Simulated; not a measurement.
# Cl2B2N2H10, PBE: a self-consistent calculation at fixed positions

Program: an electronic-structure code (development build), plane waves with its own PAW datasets. The cell comes from a database entry, at a slightly scaled volume.

## Input

Lengths are in Å, energies in eV and positions fractional. Keys for the starting density, mixing and convergence are left out.

```yaml
crystal:
  lattice:
    - [3.355317, 2.964946, 0.0]
    - [3.355317, -2.964946, 0.0]
    - [0.0, 0.0, -8.300949]
  atoms:
    - { symbol: Cl, position: [0.65433, 0.34567, 0.15496] }
    - { symbol: Cl, position: [0.34567, 0.65433, 0.65496] }
    - { symbol: B, position: [0.8555, 0.1445, 0.9748] }
    - { symbol: B, position: [0.1445, 0.8555, 0.4748] }
    - { symbol: "N", position: [0.1028, 0.8972, 0.0465] }
    - { symbol: "N", position: [0.8972, 0.1028, 0.5465] }
    - { symbol: H, position: [0.97, 0.316, 0.908] }
    - { symbol: H, position: [0.03, 0.684, 0.408] }
    - { symbol: H, position: [0.684, 0.03, 0.908] }
    - { symbol: H, position: [0.316, 0.97, 0.408] }
    - { symbol: H, position: [0.212899, 0.787101, 0.951919] }
    - { symbol: H, position: [0.787101, 0.212899, 0.451919] }
    - { symbol: H, position: [0.011496, 0.7436, 0.116048] }
    - { symbol: H, position: [0.988504, 0.2564, 0.616048] }
    - { symbol: H, position: [0.2564, 0.988504, 0.116048] }
    - { symbol: H, position: [0.7436, 0.011496, 0.616048] }
kpoints:
  mp_grid: { grid: [4, 4, 2], shift: [0.0, 0.0, 0.0] }
magnetization:
  spin_polarized: false
scf:
  occupations: { method: fermi_dirac }
  lower_state_search: "off"
hamiltonian:
  pseudopotentials: { kind: paw }
  xc: pbe
basis:
  ecutwfc: 420
```

## Result

- Free energy: -3404.6749 eV per cell, -212.7922 eV per atom (its zero depends on the PAW datasets)
- Energy extrapolated to zero smearing: -3404.6749 eV per cell
- Valence electrons: 40
- k-points at the start of the run: 14
- Spin: not polarised

Electrons near each atom are the smooth valence density's integral over a sphere (radii in Å: Cl 1.28, B 1.15, N 1.02, H 0.66). The spheres may overlap, only waves up to 11 Å⁻¹ are summed, and the values aren't ionic charges.

| Atom | Electrons |
|---|---|
| Cl 1 | 6.30 |
| Cl 2 | 6.30 |
| B 3 | 3.80 |
| B 4 | 3.80 |
| N 5 | 5.60 |
| N 6 | 5.60 |
| H 7 | 0.87 |
| H 8 | 0.87 |
| H 9 | 0.87 |
| H 10 | 0.87 |
| H 11 | 0.94 |
| H 12 | 0.94 |
| H 13 | 0.94 |
| H 14 | 0.94 |
| H 15 | 0.94 |
| H 16 | 0.94 |

Long-wave Fourier components of the smooth valence density, as its integral over the cell times exp(-iG·r), in electrons:

| h k l | d, Å | Re | Im |
|---|---|---|---|
| 0 1 0 | 4.444 | 6.12 | 0.00 |
| 1 0 0 | 4.444 | 6.12 | 0.00 |
| 0 0 2 | 4.151 | 9.75 | -11.2 |
| 0 1 1 | 3.918 | -2.91 | -1.93 |
| 0 1 -1 | 3.918 | 2.91 | -1.93 |
| 1 0 1 | 3.918 | 2.91 | 1.93 |
| 1 0 -1 | 3.918 | -2.91 | 1.93 |
| 1 1 0 | 3.355 | 19.2 | 0.00 |
| 0 1 2 | 3.033 | 8.35 | 1.24 |
| 0 1 -2 | 3.033 | 8.35 | -1.24 |
| 1 0 2 | 3.033 | 8.35 | 1.24 |
| 1 0 -2 | 3.033 | 8.35 | -1.24 |
| 1 -1 0 | 2.965 | -4.23 | 0.00 |
| 1 -1 1 | 2.792 | -9.56 | -6.95 |

This state isn't known to be the ground state.
